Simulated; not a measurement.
# O4S2Sc4, Hartree-Fock: a self-consistent calculation at fixed positions

Program: an electronic-structure code (development build), plane waves with its own PAW datasets. The cell matches entry 1537470 of the Crystallography Open Database, at 1.040 times its volume per atom.

## Input

Lengths are in Å, energies in eV and positions fractional. Keys for the starting density, mixing and convergence are left out.

```yaml
crystal:
  lattice:
    - [1.782927, 3.088118, 0.0]
    - [-1.782927, 3.088118, 0.0]
    - [0.0, 0.0, 12.683525]
  atoms:
    - { symbol: O, position: [0.3333, 0.3334, 0.0661] }
    - { symbol: O, position: [0.6666, 0.6667, 0.5661] }
    - { symbol: O, position: [0.3333, 0.3334, 0.4339] }
    - { symbol: O, position: [0.6667, 0.6667, 0.9339] }
    - { symbol: S, position: [0.0, 0.0, 0.25] }
    - { symbol: S, position: [0.0, 0.0, 0.75] }
    - { symbol: Sc, position: [0.3333, 0.3334, 0.89298] }
    - { symbol: Sc, position: [0.6666, 0.6667, 0.39298] }
    - { symbol: Sc, position: [0.3333, 0.3334, 0.60702] }
    - { symbol: Sc, position: [0.6667, 0.6667, 0.10702] }
kpoints:
  mp_grid: { grid: [4, 4, 1], shift: [0, 0, 0] }
magnetization:
  spin_polarized: false
scf:
  occupations: { method: fermi_dirac, width: 0.0123 }
hamiltonian:
  pseudopotentials: { kind: paw }
  xc: hf
total_charge: -1
basis:
  ecutwfc: 420
```

## Result

The hybrid ran on the mesh above. Its free energy and density were then corrected to a 6×6×2 mesh, by adding the change that a PBE run showed between the two meshes.

- Free energy: -12481.5367 eV per cell, -1248.1537 eV per atom (its zero depends on the PAW datasets)
- Valence electrons: 81
- k-points at the start of the run: 7
- Spin: not polarised

Electrons near each atom are the smooth valence density's integral over a sphere (radii in Å: O 0.95, S 1.32, Sc 1.40). The spheres may overlap, only waves up to 11 Å⁻¹ are summed, and the values aren't ionic charges.

| Atom | Electrons |
|---|---|
| O 1 | 5.94 |
| O 2 | 5.94 |
| O 3 | 5.94 |
| O 4 | 5.94 |
| S 5 | 5.66 |
| S 6 | 5.66 |
| Sc 7 | 9.60 |
| Sc 8 | 9.60 |
| Sc 9 | 9.60 |
| Sc 10 | 9.60 |

Long-wave Fourier components of the smooth valence density, as its integral over the cell times exp(-iG·r), in electrons:

| h k l | d, Å | Re | Im |
|---|---|---|---|
| 0 0 2 | 6.342 | 13.6 | 0.00 |
| 0 0 4 | 3.171 | -18.9 | 0.00 |
| 0 1 0 | 3.088 | -16.4 | 0.01 |
| 1 0 0 | 3.088 | -16.4 | 0.00 |
| 1 1 0 | 3.088 | -16.4 | 0.00 |
| 0 1 1 | 3.001 | 6.70 | 0.00 |
| 0 1 -1 | 3.001 | -6.70 | 0.00 |
| 1 0 1 | 3.001 | 6.71 | 0.00 |
| 1 0 -1 | 3.001 | -6.69 | 0.00 |
| 1 1 1 | 3.001 | -6.71 | 0.00 |
| 1 1 -1 | 3.001 | 6.69 | 0.00 |
| 0 1 2 | 2.776 | -13.3 | 0.00 |
| 0 1 -2 | 2.776 | -13.3 | 0.00 |
| 1 0 2 | 2.776 | -13.3 | 0.00 |

This state isn't known to be the ground state.
